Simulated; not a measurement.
# Pr3Mg3Pt3, revPBE: a self-consistent calculation at fixed positions

Program: an electronic-structure code (development build), plane waves with its own PAW datasets. The cell matches entry 7222778 of the Crystallography Open Database, at 0.991 times its volume per atom.

## Input

Lengths are in Å, energies in eV and positions fractional. Keys for the starting density, mixing and convergence are left out.

```yaml
crystal:
  lattice:
    - [7.50032179, 0.0, 0.0]
    - [-3.75016089, 6.49547367, 0.0]
    - [0.0, 0.0, 4.11394155]
  symmetry: { detect: false, time_reversal: true }
  atoms:
    - { symbol: Pr, position: [0.5862, 0.0, 0.0], spin: 2.0 }
    - { symbol: Pr, position: [0.4138, 0.4138, 0.0], spin: 2.0 }
    - { symbol: Pr, position: [0.0, 0.5862, 0.0], spin: 2.0 }
    - { symbol: Mg, position: [0.2391, 0.0, 0.5] }
    - { symbol: Mg, position: [0.7609, 0.7609, 0.5] }
    - { symbol: Mg, position: [0.0, 0.2391, 0.5] }
    - { symbol: Pt, position: [0.0, 0.0, 0.0] }
    - { symbol: Pt, position: [0.6667, 0.3333, 0.5] }
    - { symbol: Pt, position: [0.3333, 0.6667, 0.5] }
kpoints:
  mp_grid: { grid: [3, 3, 5], shift: [0.0, 0.0, 0.5] }
magnetization:
  spin_polarized: true
scf:
  occupations: { method: fermi_dirac, width: 0.0571 }
  lower_state_search: standard
hamiltonian:
  pseudopotentials: { kind: paw }
  xc: revpbe
basis:
  ecutwfc: 420
```

## Result

- Free energy: -64208.7458 eV per cell, -7134.3051 eV per atom (its zero depends on the PAW datasets)
- Energy extrapolated to zero smearing: -64208.6396 eV per cell
- Valence electrons: 123
- k-points at the start of the run: 23
- Spin: collinear
- Total spin moment of the cell: about 7.4 μB

Electrons near each atom are the smooth valence density's integral over a sphere (radii in Å: Pr 1.40, Mg 1.40, Pt 1.40). The spheres may overlap, only waves up to 11 Å⁻¹ are summed, and the values aren't ionic charges. The spin moments are the program's own, from other spheres that don't overlap.

| Atom | Electrons | Spin moment, μB |
|---|---|---|
| Pr 1 | 10.48 | 2.17 |
| Pr 2 | 10.48 | 2.17 |
| Pr 3 | 10.48 | 2.17 |
| Mg 4 | 9.10 | 0.02 |
| Mg 5 | 9.10 | 0.02 |
| Mg 6 | 9.10 | 0.02 |
| Pt 7 | 17.07 | -0.01 |
| Pt 8 | 17.01 | -0.03 |
| Pt 9 | 17.01 | -0.03 |

Long-wave Fourier components of the smooth valence density, as its integral over the cell times exp(-iG·r), in electrons:

| h k l | d, Å | Re | Im |
|---|---|---|---|
| 0 1 0 | 6.495 | 2.80 | 0.00 |
| 1 0 0 | 6.495 | 2.80 | 0.00 |
| 1 -1 0 | 6.495 | 2.78 | 0.00 |
| 0 0 1 | 4.114 | -13.8 | 0.00 |
| 1 1 0 | 3.750 | 23.1 | -0.43 |
| 1 -2 0 | 3.750 | 23.1 | -0.43 |
| 2 -1 0 | 3.750 | 23.1 | 0.43 |
| 0 1 1 | 3.475 | 11.2 | 0.01 |
| 0 1 -1 | 3.475 | 11.2 | -0.01 |
| 1 0 1 | 3.475 | 11.2 | 0.00 |
| 1 0 -1 | 3.475 | 11.2 | 0.00 |
| 1 -1 1 | 3.475 | 11.2 | 0.00 |
| 1 -1 -1 | 3.475 | 11.2 | 0.00 |
| 0 2 0 | 3.248 | 4.92 | 0.00 |

This state isn't known to be the ground state. An open f shell has many self-consistent states, and a run often ends in a higher one.
